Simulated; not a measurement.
# Tb2As4Cu2, a composed functional: a self-consistent calculation at fixed positions

Program: an electronic-structure code (development build), plane waves with its own PAW datasets. The cell is strained, with displaced atoms. It was generated, and needn't be a real material.

## Input

Lengths are in Å, energies in eV and positions fractional. Keys for the starting density, mixing and convergence are left out.

```yaml
crystal:
  lattice:
    - [3.878793, -0.042959, 0.032201]
    - [-0.042959, 3.825115, -0.040098]
    - [0.081727, -0.101772, 9.665588]
  atoms:
    - { symbol: Tb, position: [0.268304, 0.266249, 0.241445] }
    - { symbol: Tb, position: [0.748495, 0.764381, 0.751176] }
    - { symbol: As, position: [0.724881, 0.236859, 0.008513] }
    - { symbol: As, position: [0.247391, 0.721837, 0.001887] }
    - { symbol: As, position: [0.730509, 0.785614, 0.340273] }
    - { symbol: As, position: [0.249335, 0.249796, 0.651517] }
    - { symbol: Cu, position: [0.750853, 0.233658, 0.493659] }
    - { symbol: Cu, position: [0.237753, 0.710624, 0.484852] }
kpoints:
  mp_grid: { grid: [5, 5, 2], shift: [0.0, 0.5, 0.5] }
magnetization:
  spin_polarized: false
scf:
  occupations: { method: fermi_dirac, width: 0.122 }
  lower_state_search: "off"
hamiltonian:
  pseudopotentials: { kind: paw }
  xc: { exchange: { b88: 0.35, slater: 0.65 }, correlation: pbe }
basis:
  ecutwfc: 420
```

## Result

- Free energy: -51790.0275 eV per cell, -6473.7534 eV per atom (its zero depends on the PAW datasets)
- Energy extrapolated to zero smearing: -51789.0279 eV per cell
- Valence electrons: 136
- k-points at the start of the run: 25
- Spin: not polarised

Electrons near each atom are the smooth valence density's integral over a sphere (radii in Å: Tb 1.40, As 1.40, Cu 1.40). The spheres may overlap, only waves up to 11 Å⁻¹ are summed, and the values aren't ionic charges.

| Atom | Electrons |
|---|---|
| Tb 1 | 17.03 |
| Tb 2 | 16.94 |
| As 3 | 14.03 |
| As 4 | 14.04 |
| As 5 | 14.44 |
| As 6 | 14.32 |
| Cu 7 | 18.94 |
| Cu 8 | 18.89 |

Long-wave Fourier components of the smooth valence density, as its integral over the cell times exp(-iG·r), in electrons:

| h k l | d, Å | Re | Im |
|---|---|---|---|
| 0 0 1 | 9.663 | -23.1 | -3.82 |
| 0 0 2 | 4.832 | 18.7 | 1.01 |
| 1 0 0 | 3.878 | -3.41 | -0.12 |
| 0 1 0 | 3.824 | -0.93 | -0.84 |
| 1 0 1 | 3.619 | -10.4 | 2.24 |
| 0 1 -1 | 3.581 | 7.23 | -0.39 |
| 1 0 -1 | 3.579 | 5.86 | -2.92 |
| 0 1 1 | 3.531 | -7.60 | 1.06 |
| 0 0 3 | 3.221 | 9.74 | -6.62 |
| 1 0 2 | 3.049 | -16.0 | -1.63 |
| 0 1 -2 | 3.029 | 18.5 | -3.15 |
| 1 0 -2 | 3.000 | 19.2 | -0.35 |
| 0 1 2 | 2.969 | -25.7 | -0.03 |
| 1 -1 0 | 2.753 | -6.44 | 8.89 |

This state isn't known to be the ground state.
